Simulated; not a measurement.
# VB, PBE: a self-consistent calculation at fixed positions

Program: an electronic-structure code (development build), plane waves with its own PAW datasets. The cell is a known structure type with other elements put in, then strained and with its atoms displaced. It was generated, and needn't be a real material.

## Input

Lengths are in Å, energies in eV and positions fractional. Keys for the starting density, mixing and convergence are left out.

```yaml
crystal:
  lattice:
    - [-0.003396, 2.183935, 2.209792]
    - [2.138516, 0.009694, 2.196701]
    - [2.164891, 2.19722, -0.016681]
  atoms:
    - { symbol: V, position: [0.007319, 0.005104, 0.97824] }
    - { symbol: B, position: [0.495869, 0.495717, 0.514868] }
kpoints:
  mp_grid: { grid: [7, 7, 7], shift: [0.0, 0.5, 0.5] }
magnetization:
  spin_polarized: false
scf:
  occupations: { method: fermi_dirac, width: 0.0252 }
  lower_state_search: "off"
hamiltonian:
  pseudopotentials: { kind: paw }
  xc: pbe
basis:
  ecutwfc: 420
```

## Result

- Free energy: -3069.0791 eV per cell, -1534.5395 eV per atom (its zero depends on the PAW datasets)
- Energy extrapolated to zero smearing: -3069.0781 eV per cell
- Valence electrons: 16
- k-points at the start of the run: 172
- Spin: not polarised

Electrons near each atom are the smooth valence density's integral over a sphere (radii in Å: V 1.40, B 1.15). The spheres may overlap, only waves up to 11 Å⁻¹ are summed, and the values aren't ionic charges.

| Atom | Electrons |
|---|---|
| V 1 | 12.63 |
| B 2 | 3.05 |

Long-wave Fourier components of the smooth valence density, as the integral over the cell of the density times exp(-iG·r), in electrons:

| h k l | d, Å | Re | Im |
|---|---|---|---|
| 0 0 1 | 2.543 | 6.15 | 1.11 |
| 1 0 0 | 2.522 | 6.17 | -0.36 |
| 1 1 1 | 2.517 | 6.16 | 0.47 |
| 0 1 0 | 2.502 | 6.14 | -0.26 |
| 1 1 0 | 2.211 | 7.03 | -0.45 |
| 1 0 1 | 2.186 | 6.89 | 0.51 |
| 0 1 1 | 2.153 | 6.72 | 0.58 |
| 0 1 -1 | 1.556 | 4.01 | -0.64 |
| 2 1 1 | 1.553 | 4.05 | 0.05 |
| 1 0 -1 | 1.553 | 3.97 | -0.69 |
| 1 1 2 | 1.542 | 3.90 | 0.73 |
| 1 2 1 | 1.532 | 3.94 | 0.10 |
| 1 -1 0 | 1.526 | 3.90 | -0.05 |
| 1 1 -1 | 1.336 | 2.94 | -0.64 |

This state isn't known to be the ground state.
